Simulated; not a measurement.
# AgDy, PBE +U: a self-consistent calculation at fixed positions

Program: an electronic-structure code (development build), plane waves with its own PAW datasets. The cell is a known structure type with other elements put in, at an estimated volume. It was generated, and needn't be a real material.

## Input

Lengths are in Å, energies in eV and positions fractional. Keys for the starting density, mixing and convergence are left out.

```yaml
crystal:
  lattice:
    - [3.680087, 0.0, 0.0]
    - [0.0, 3.680087, 0.0]
    - [0.0, 0.0, 3.680087]
  atoms:
    - { symbol: Ag, position: [0.5, 0.5, 0.5] }
    - { symbol: Dy, position: [0.0, 0.0, 0.0] }
kpoints:
  mp_grid: { grid: [5, 5, 5], shift: [0.0, 0.0, 0.0] }
magnetization:
  spin_polarized: false
scf:
  occupations: { method: fermi_dirac }
hamiltonian:
  pseudopotentials: { kind: paw }
  xc: pbe
  hubbard:
    projectors: all-electron-ortho-atomic
    sites: [{ species: Ag, l: d, u_eff: 4.78 }]
basis:
  ecutwfc: 420
```

## Result

- Free energy: -18192.6203 eV per cell, -9096.3102 eV per atom (its zero depends on the PAW datasets)
- Energy extrapolated to zero smearing: -18192.2200 eV per cell
- Valence electrons: 39
- k-points at the start of the run: 10
- Spin: not polarised

Electrons near each atom are the smooth valence density's integral over a sphere (radii in Å: Ag 1.40, Dy 1.40). The spheres may overlap, only waves up to 11 Å⁻¹ are summed, and the values aren't ionic charges.

| Atom | Electrons |
|---|---|
| Ag 1 | 18.14 |
| Dy 2 | 17.86 |

Eigenvalues of the Hubbard occupation matrices (for one spin):

- Ag 1 4d: 0.98 0.98 0.98 0.98 0.98

Long-wave Fourier components of the smooth valence density, as its integral over the cell times exp(-iG·r), in electrons:

| h k l | d, Å | Re | Im |
|---|---|---|---|
| 0 0 1 | 3.680 | -0.05 | 0.00 |
| 0 1 0 | 3.680 | -0.05 | 0.00 |
| 1 0 0 | 3.680 | -0.05 | 0.00 |
| 0 1 1 | 2.602 | 22.6 | 0.00 |
| 0 1 -1 | 2.602 | 22.6 | 0.00 |
| 1 0 1 | 2.602 | 22.6 | 0.00 |
| 1 0 -1 | 2.602 | 22.6 | 0.00 |
| 1 1 0 | 2.602 | 22.6 | 0.00 |
| 1 -1 0 | 2.602 | 22.6 | 0.00 |
| 1 1 1 | 2.125 | 0.45 | 0.00 |
| 1 1 -1 | 2.125 | 0.45 | 0.00 |
| 1 -1 1 | 2.125 | 0.45 | 0.00 |
| 1 -1 -1 | 2.125 | 0.45 | 0.00 |
| 0 0 2 | 1.840 | 15.2 | 0.00 |

This state isn't known to be the ground state.
